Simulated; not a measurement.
# Sn2Y2Au2, PBE: a self-consistent calculation at fixed positions

Program: an electronic-structure code (development build), plane waves with its own PAW datasets. The cell is disordered. It was generated, and needn't be a real material.

## Input

Lengths are in Å, energies in eV and positions fractional. Keys for the starting density, mixing and convergence are left out.

```yaml
crystal:
  lattice:
    - [5.723261, 0.822395, -0.674947]
    - [0.910091, 4.926954, -1.178062]
    - [-0.673685, 0.340483, 4.985761]
  atoms:
    - { symbol: Sn, position: [0.151419, 0.905435, 0.826927] }
    - { symbol: Sn, position: [0.841555, 0.750302, 0.090558] }
    - { symbol: "Y", position: [0.433326, 0.876016, 0.398165] }
    - { symbol: "Y", position: [0.977489, 0.423375, 0.56212] }
    - { symbol: Au, position: [0.295253, 0.372385, 0.112028] }
    - { symbol: Au, position: [0.752075, 0.266474, 0.992497] }
kpoints:
  mp_grid: { grid: [4, 4, 4], shift: [0.0, 0.0, 0.5] }
magnetization:
  spin_polarized: false
scf:
  occupations: { method: fermi_dirac }
  lower_state_search: "off"
hamiltonian:
  pseudopotentials: { kind: paw }
  xc: pbe
basis:
  ecutwfc: 420
```

## Result

- Free energy: -46045.2960 eV per cell, -7674.2160 eV per atom (its zero depends on the PAW datasets)
- Energy extrapolated to zero smearing: -46045.2422 eV per cell
- Valence electrons: 88
- k-points at the start of the run: 32
- Spin: not polarised

Electrons near each atom are the smooth valence density's integral over a sphere (radii in Å: Sn 1.40, Y 1.40, Au 1.40). The spheres may overlap, only waves up to 11 Å⁻¹ are summed, and the values aren't ionic charges.

| Atom | Electrons |
|---|---|
| Sn 1 | 12.55 |
| Sn 2 | 12.56 |
| Y 3 | 8.97 |
| Y 4 | 9.06 |
| Au 5 | 17.99 |
| Au 6 | 18.03 |

Long-wave Fourier components of the smooth valence density, as the integral over the cell of the density times exp(-iG·r), in electrons:

| h k l | d, Å | Re | Im |
|---|---|---|---|
| 1 0 0 | 5.386 | 9.29 | -1.32 |
| 0 0 1 | 4.867 | 28.3 | -7.26 |
| 0 1 0 | 4.816 | -4.71 | -7.57 |
| 1 1 0 | 4.302 | -0.16 | 2.18 |
| 1 0 -1 | 4.005 | 2.93 | -2.77 |
| 1 1 -1 | 3.727 | 1.18 | 1.85 |
| 0 1 -1 | 3.640 | -1.83 | -19.4 |
| 1 0 1 | 3.314 | 2.95 | 17.2 |
| 0 1 1 | 3.241 | -4.55 | -2.86 |
| 1 -1 0 | 3.144 | -4.28 | -4.78 |
| 1 1 1 | 2.881 | 19.5 | 28.6 |
| 2 1 0 | 2.733 | 3.20 | 4.13 |
| 2 1 -1 | 2.697 | -2.08 | 8.19 |
| 2 0 0 | 2.693 | -17.5 | 10.5 |

This state isn't known to be the ground state.
